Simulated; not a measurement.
# Ba2Dy2F12, PBE: a self-consistent calculation at fixed positions

Program: an electronic-structure code (development build), plane waves with its own PAW datasets. The cell is a known structure type with other elements put in, then strained and with its atoms displaced. It was generated, and needn't be a real material.

## Input

Lengths are in Å, energies in eV and positions fractional. Keys for the starting density, mixing and convergence are left out.

```yaml
crystal:
  lattice:
    - [3.833455, 5.754503, 0.276965]
    - [3.876959, -5.783829, -0.028769]
    - [-0.176637, -0.146677, -5.550932]
  atoms:
    - { symbol: Ba, position: [0.249826, 0.749283, 0.544472] }
    - { symbol: Ba, position: [0.750185, 0.258286, 0.441106] }
    - { symbol: Dy, position: [0.255232, 0.25034, 0.001781] }
    - { symbol: Dy, position: [0.744568, 0.745013, 0.989471] }
    - { symbol: F, position: [0.417291, 0.564349, 0.8339] }
    - { symbol: F, position: [0.072119, 0.932577, 0.834279] }
    - { symbol: F, position: [0.573175, 0.433073, 0.164805] }
    - { symbol: F, position: [0.923508, 0.077146, 0.156076] }
    - { symbol: F, position: [0.67019, 0.925582, 0.743598] }
    - { symbol: F, position: [0.814088, 0.566119, 0.739157] }
    - { symbol: F, position: [0.926169, 0.670214, 0.252548] }
    - { symbol: F, position: [0.560032, 0.823146, 0.257342] }
    - { symbol: F, position: [0.310672, 0.054757, 0.248421] }
    - { symbol: F, position: [0.174666, 0.431156, 0.249454] }
    - { symbol: F, position: [0.067957, 0.312625, 0.752623] }
    - { symbol: F, position: [0.431368, 0.177061, 0.738288] }
kpoints:
  mp_grid: { grid: [3, 3, 3], shift: [0.0, 0.0, 0.0] }
magnetization:
  spin_polarized: false
scf:
  occupations: { method: fermi_dirac }
  lower_state_search: "off"
hamiltonian:
  pseudopotentials: { kind: paw }
  xc: pbe
basis:
  ecutwfc: 420
```

## Result

- Free energy: -42822.9623 eV per cell, -2676.4351 eV per atom (its zero depends on the PAW datasets)
- Energy extrapolated to zero smearing: -42822.1689 eV per cell
- Valence electrons: 144
- k-points at the start of the run: 14
- Spin: not polarised

Electrons near each atom are the smooth valence density's integral over a sphere (radii in Å: Ba 1.40, Dy 1.40, F 0.96). The spheres may overlap, only waves up to 11 Å⁻¹ are summed, and the values aren't ionic charges.

| Atom | Electrons |
|---|---|
| Ba 1 | 7.36 |
| Ba 2 | 7.35 |
| Dy 3 | 18.23 |
| Dy 4 | 18.14 |
| F 5 | 6.73 |
| F 6 | 6.69 |
| F 7 | 6.74 |
| F 8 | 6.68 |
| F 9 | 6.71 |
| F 10 | 6.70 |
| F 11 | 6.72 |
| F 12 | 6.66 |
| F 13 | 6.71 |
| F 14 | 6.69 |
| F 15 | 6.73 |
| F 16 | 6.67 |

Long-wave Fourier components of the smooth valence density, as its integral over the cell times exp(-iG·r), in electrons:

| h k l | d, Å | Re | Im |
|---|---|---|---|
| 0 1 0 | 6.432 | -0.99 | -0.12 |
| 1 0 0 | 6.372 | -1.28 | -0.46 |
| 1 -1 0 | 5.763 | 34.6 | -0.28 |
| 0 0 1 | 5.537 | 32.6 | 0.52 |
| 1 0 -1 | 4.362 | 0.00 | 0.02 |
| 0 1 -1 | 4.247 | 1.07 | -1.54 |
| 0 1 1 | 4.147 | -1.34 | -0.36 |
| 1 -1 -1 | 4.103 | 47.9 | -1.93 |
| 1 0 1 | 4.018 | -0.27 | -0.98 |
| 1 -1 1 | 3.890 | 46.3 | 3.47 |
| 1 1 0 | 3.849 | -31.6 | -2.87 |
| 1 -2 0 | 3.452 | -0.93 | 1.04 |
| 2 -1 0 | 3.424 | 0.04 | -0.22 |
| 1 1 -1 | 3.260 | -20.1 | 0.92 |

This state isn't known to be the ground state.
